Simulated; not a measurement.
# Hg4Si2O10, LDA: a self-consistent calculation at fixed positions

Program: an electronic-structure code (development build), plane waves with its own PAW datasets. The cell is a known structure type with other elements put in, at an estimated volume. It was generated, and needn't be a real material.

## Input

Lengths are in Å, energies in eV and positions fractional. Keys for the starting density, mixing and convergence are left out.

```yaml
crystal:
  lattice:
    - [0.0, 0.0, 5.433051]
    - [4.416627, -5.7489, 2.716525]
    - [4.416627, 5.7489, -2.716525]
  atoms:
    - { symbol: Hg, position: [0.8804, 0.36646, 0.04886] }
    - { symbol: Hg, position: [0.198, 0.63354, 0.95114] }
    - { symbol: Hg, position: [0.8804, 0.95114, 0.63354] }
    - { symbol: Hg, position: [0.198, 0.04886, 0.36646] }
    - { symbol: Si, position: [0.3872, 0.1442, 0.8558] }
    - { symbol: Si, position: [0.6756, 0.8558, 0.1442] }
    - { symbol: O, position: [0.198, 0.3681, 0.9581] }
    - { symbol: O, position: [0.608, 0.6319, 0.0419] }
    - { symbol: O, position: [0.198, 0.0419, 0.6319] }
    - { symbol: O, position: [0.608, 0.9581, 0.3681] }
    - { symbol: O, position: [0.6888, 0.1593, 0.8407] }
    - { symbol: O, position: [0.0074, 0.8407, 0.1593] }
    - { symbol: O, position: [0.997, 0.314, 0.314] }
    - { symbol: O, position: [0.997, 0.686, 0.686] }
    - { symbol: O, position: [0.437, 0.0, 0.0] }
    - { symbol: O, position: [0.514, 0.5, 0.5] }
kpoints:
  mp_grid: { grid: [4, 3, 3], shift: [0.5, 0.5, 0.5] }
magnetization:
  spin_polarized: false
scf:
  occupations: { method: fermi_dirac }
  lower_state_search: "off"
hamiltonian:
  pseudopotentials: { kind: paw }
  xc: lda
basis:
  ecutwfc: 420
```

## Result

- Free energy: -60842.1516 eV per cell, -3802.6345 eV per atom (its zero depends on the PAW datasets)
- Energy extrapolated to zero smearing: -60841.8745 eV per cell
- Valence electrons: 148
- k-points at the start of the run: 12
- Spin: not polarised

Electrons near each atom are the smooth valence density's integral over a sphere (radii in Å: Hg 1.40, Si 1.40, O 0.95). The spheres may overlap, only waves up to 11 Å⁻¹ are summed, and the values aren't ionic charges.

| Atom | Electrons |
|---|---|
| Hg 1 | 18.84 |
| Hg 2 | 18.84 |
| Hg 3 | 18.84 |
| Hg 4 | 18.84 |
| Si 5 | 5.49 |
| Si 6 | 5.49 |
| O 7 | 5.73 |
| O 8 | 5.73 |
| O 9 | 5.73 |
| O 10 | 5.73 |
| O 11 | 5.72 |
| O 12 | 5.72 |
| O 13 | 5.41 |
| O 14 | 5.41 |
| O 15 | 5.78 |
| O 16 | 5.07 |

Long-wave Fourier components of the smooth valence density, as its integral over the cell times exp(-iG·r), in electrons:

| h k l | d, Å | Re | Im |
|---|---|---|---|
| 0 0 1 | 7.005 | 18.8 | 0.00 |
| 0 1 0 | 7.005 | 18.8 | 0.00 |
| 0 1 -1 | 5.749 | -30.6 | 0.00 |
| 1 0 0 | 4.912 | 30.6 | -8.23 |
| 1 1 -1 | 4.912 | 30.6 | -8.23 |
| 1 0 -1 | 4.628 | 5.53 | -3.57 |
| 1 1 0 | 4.628 | 5.53 | -3.57 |
| 0 1 1 | 4.417 | -46.1 | 0.00 |
| 1 0 1 | 3.605 | -4.20 | 0.56 |
| 1 1 -2 | 3.605 | -4.20 | 0.56 |
| 1 2 -1 | 3.605 | -4.20 | 0.56 |
| 1 -1 0 | 3.605 | -4.20 | 0.56 |
| 0 1 -2 | 3.516 | -37.6 | 0.00 |
| 0 2 -1 | 3.516 | -37.6 | 0.00 |

This state isn't known to be the ground state.
